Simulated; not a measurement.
# Cu4La4Mg2, PBE: a self-consistent calculation at fixed positions

Program: an electronic-structure code (development build), plane waves with its own PAW datasets. The cell is a crystal's, with a point defect. It was generated, and needn't be a real material.

## Input

Lengths are in Å, energies in eV and positions fractional. Keys for the starting density, mixing and convergence are left out.

```yaml
crystal:
  lattice:
    - [7.975493, -0.117104, -0.157503]
    - [-0.117104, 7.534799, 0.263645]
    - [-0.078804, 0.131911, 3.998815]
  atoms:
    - { symbol: Cu, position: [0.383917, 0.878962, 0.02278] }
    - { symbol: Cu, position: [0.138282, 0.398721, 0.995893] }
    - { symbol: Cu, position: [0.611325, 0.115941, 0.044291] }
    - { symbol: Cu, position: [0.867847, 0.644578, 0.056624] }
    - { symbol: La, position: [0.163967, 0.676842, 0.576747] }
    - { symbol: Mg, position: [0.309527, 0.162455, 0.545117] }
    - { symbol: La, position: [0.809694, 0.300663, 0.506941] }
    - { symbol: La, position: [0.683834, 0.848835, 0.513588] }
    - { symbol: La, position: [0.026799, 0.988386, 0.994721] }
    - { symbol: Mg, position: [0.513832, 0.477626, 0.068043] }
kpoints:
  mp_grid: { grid: [3, 3, 5], shift: [0.0, 0.5, 0.0] }
magnetization:
  spin_polarized: false
scf:
  occupations: { method: fermi_dirac }
  lower_state_search: "off"
hamiltonian:
  pseudopotentials: { kind: paw }
  xc: pbe
basis:
  ecutwfc: 420
```

## Result

- Free energy: -55348.5374 eV per cell, -5534.8537 eV per atom (its zero depends on the PAW datasets)
- Energy extrapolated to zero smearing: -55348.3821 eV per cell
- Valence electrons: 140
- k-points at the start of the run: 23
- Spin: not polarised

Electrons near each atom are the smooth valence density's integral over a sphere (radii in Å: Cu 1.40, La 1.40, Mg 1.40). The spheres may overlap, only waves up to 11 Å⁻¹ are summed, and the values aren't ionic charges.

| Atom | Electrons |
|---|---|
| Cu 1 | 18.47 |
| Cu 2 | 18.42 |
| Cu 3 | 18.59 |
| Cu 4 | 18.50 |
| La 5 | 8.36 |
| Mg 6 | 8.85 |
| La 7 | 8.27 |
| La 8 | 8.31 |
| La 9 | 8.38 |
| Mg 10 | 8.84 |

Long-wave Fourier components of the smooth valence density, as its integral over the cell times exp(-iG·r), in electrons:

| h k l | d, Å | Re | Im |
|---|---|---|---|
| 1 0 0 | 7.968 | -2.51 | -1.12 |
| 0 1 0 | 7.520 | 4.17 | 2.38 |
| 1 -1 0 | 5.548 | -23.3 | -4.04 |
| 1 1 0 | 5.394 | -27.7 | 6.64 |
| 0 0 1 | 3.990 | 51.5 | -9.36 |
| 2 0 0 | 3.984 | -3.16 | -3.24 |
| 0 2 0 | 3.760 | 3.23 | 0.05 |
| 0 1 1 | 3.626 | -1.78 | 6.95 |
| 1 0 -1 | 3.623 | -13.8 | -6.18 |
| 2 -1 0 | 3.562 | 28.5 | 1.12 |
| 1 0 1 | 3.514 | 4.93 | 4.54 |
| 2 1 0 | 3.480 | -26.7 | 6.16 |
| 1 -2 0 | 3.438 | -30.9 | -3.15 |
| 0 1 -1 | 3.430 | -6.62 | 3.52 |

This state isn't known to be the ground state.
